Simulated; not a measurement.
# Na2Br2F8, r2SCAN: a self-consistent calculation at fixed positions

Program: an electronic-structure code (development build), plane waves with its own PAW datasets. The cell is disordered. It was generated, and needn't be a real material.

## Input

Lengths are in Å, energies in eV and positions fractional. Keys for the starting density, mixing and convergence are left out.

```yaml
crystal:
  lattice:
    - [6.719388, -0.666196, -0.00292]
    - [-0.666848, 5.183931, -1.670022]
    - [0.21198, -0.391207, 5.808431]
  atoms:
    - { symbol: Na, position: [0.930022, 0.001888, 0.013135] }
    - { symbol: Na, position: [0.766275, 0.602445, 0.380463] }
    - { symbol: Br, position: [0.04253, 0.420466, 0.728366] }
    - { symbol: Br, position: [0.441021, 0.87408, 0.214565] }
    - { symbol: F, position: [0.584427, 0.433882, 0.910349] }
    - { symbol: F, position: [0.302871, 0.292589, 0.43231] }
    - { symbol: F, position: [0.145955, 0.951926, 0.464903] }
    - { symbol: F, position: [0.15456, 0.524042, 0.234798] }
    - { symbol: F, position: [0.719511, 0.151876, 0.514758] }
    - { symbol: F, position: [0.334101, 0.184655, 0.933079] }
    - { symbol: F, position: [0.541557, 0.786859, 0.792916] }
    - { symbol: F, position: [0.333123, 0.691659, 0.533438] }
kpoints:
  mp_grid: { grid: [3, 4, 4], shift: [0.0, 0.5, 0.0] }
magnetization:
  spin_polarized: false
scf:
  occupations: { method: fermi_dirac }
  lower_state_search: "off"
hamiltonian:
  pseudopotentials: { kind: paw }
  xc: r2scan
basis:
  ecutwfc: 500
```

## Result

- Free energy: -15022.4264 eV per cell, -1251.8689 eV per atom (its zero depends on the PAW datasets)
- Energy extrapolated to zero smearing: -15022.2283 eV per cell
- Valence electrons: 88
- k-points at the start of the run: 24
- Spin: not polarised

Electrons near each atom are the smooth valence density's integral over a sphere (radii in Å: Na 1.40, Br 1.40, F 0.96). The spheres may overlap, only waves up to 11 Å⁻¹ are summed, and the values aren't ionic charges.

| Atom | Electrons |
|---|---|
| Na 1 | 8.07 |
| Na 2 | 8.07 |
| Br 3 | 5.70 |
| Br 4 | 5.53 |
| F 5 | 6.46 |
| F 6 | 6.46 |
| F 7 | 6.52 |
| F 8 | 6.52 |
| F 9 | 6.52 |
| F 10 | 6.45 |
| F 11 | 6.50 |
| F 12 | 6.44 |

Long-wave Fourier components of the smooth valence density, as its integral over the cell times exp(-iG·r), in electrons:

| h k l | d, Å | Re | Im |
|---|---|---|---|
| 1 0 0 | 6.590 | -6.19 | -9.11 |
| 0 0 1 | 5.404 | -8.79 | -1.88 |
| 0 1 0 | 4.977 | -1.73 | 0.60 |
| 0 1 -1 | 4.612 | 0.12 | -6.22 |
| 1 -1 0 | 4.456 | 5.37 | 3.50 |
| 1 0 -1 | 4.265 | 2.51 | 11.7 |
| 1 -1 1 | 4.107 | 6.48 | 0.84 |
| 1 0 1 | 4.098 | -5.79 | -3.07 |
| 1 1 0 | 3.617 | 1.04 | -2.92 |
| 1 1 -1 | 3.519 | -6.56 | -1.60 |
| 2 0 0 | 3.295 | -8.31 | -0.50 |
| 0 1 1 | 3.128 | 6.37 | -1.75 |
| 2 -1 0 | 3.066 | 4.00 | 1.11 |
| 1 -1 -1 | 3.016 | 13.8 | -0.33 |

This state isn't known to be the ground state.
